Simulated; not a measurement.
# Al2LuGe2, PBE with spin-orbit coupling: a self-consistent calculation at fixed positions

Program: an electronic-structure code (development build), plane waves with its own PAW datasets. The cell is strained, with displaced atoms. It was generated, and needn't be a real material.

## Input

Lengths are in Å, energies in eV and positions fractional. Keys for the starting density, mixing and convergence are left out.

```yaml
crystal:
  lattice:
    - [4.035205, 0.035272, 0.012017]
    - [-1.987056, 3.57599, 0.047663]
    - [0.019108, 0.098548, 6.564196]
  atoms:
    - { symbol: Al, position: [0.321214, 0.672161, 0.638682] }
    - { symbol: Al, position: [0.659596, 0.282113, 0.39446] }
    - { symbol: Lu, position: [0.988591, 0.962201, 0.018034] }
    - { symbol: Ge, position: [0.304833, 0.589279, 0.240319] }
    - { symbol: Ge, position: [0.662282, 0.29487, 0.747221] }
kpoints:
  mp_grid: { grid: [5, 5, 3], shift: [0.5, 0.5, 0.0] }
magnetization:
  noncollinear: true
  spin_orbit: true
scf:
  occupations: { method: fermi_dirac }
hamiltonian:
  pseudopotentials: { kind: paw_fr }
  xc: pbe
basis:
  ecutwfc: 420
```

## Result

- Free energy: -24415.7579 eV per cell, -4883.1516 eV per atom (its zero depends on the PAW datasets)
- Energy extrapolated to zero smearing: -24415.7264 eV per cell
- Valence electrons: 59
- k-points at the start of the run: 38
- Spin: spinor wavefunctions, with every site's spin moment under 0.01 μB

Electrons near each atom are the smooth valence density's integral over a sphere (radii in Å: Al 1.40, Lu 1.40, Ge 1.40). The spheres may overlap, only waves up to 11 Å⁻¹ are summed, and the values aren't ionic charges.

| Atom | Electrons |
|---|---|
| Al 1 | 2.28 |
| Al 2 | 2.32 |
| Lu 3 | 22.91 |
| Ge 4 | 13.30 |
| Ge 5 | 13.40 |

Long-wave Fourier components of the smooth valence density, as its integral over the cell times exp(-iG·r), in electrons:

| h k l | d, Å | Re | Im |
|---|---|---|---|
| 0 0 1 | 6.562 | 20.0 | -2.23 |
| 0 1 0 | 3.592 | 5.70 | -0.26 |
| 1 0 0 | 3.544 | 8.68 | 0.34 |
| 1 -1 0 | 3.493 | 7.86 | -0.47 |
| 0 0 2 | 3.281 | -2.77 | -5.70 |
| 0 1 1 | 3.191 | 31.7 | 8.40 |
| 1 0 1 | 3.144 | 0.71 | -3.40 |
| 0 1 -1 | 3.112 | 2.15 | 1.13 |
| 1 -1 -1 | 3.095 | 1.56 | 4.40 |
| 1 0 -1 | 3.093 | 34.5 | 4.30 |
| 1 -1 1 | 3.071 | 33.5 | -8.59 |
| 0 1 2 | 2.459 | 25.0 | 4.79 |
| 1 0 2 | 2.431 | 21.2 | -1.04 |
| 1 -1 -2 | 2.403 | 21.3 | -1.51 |

This state isn't known to be the ground state.
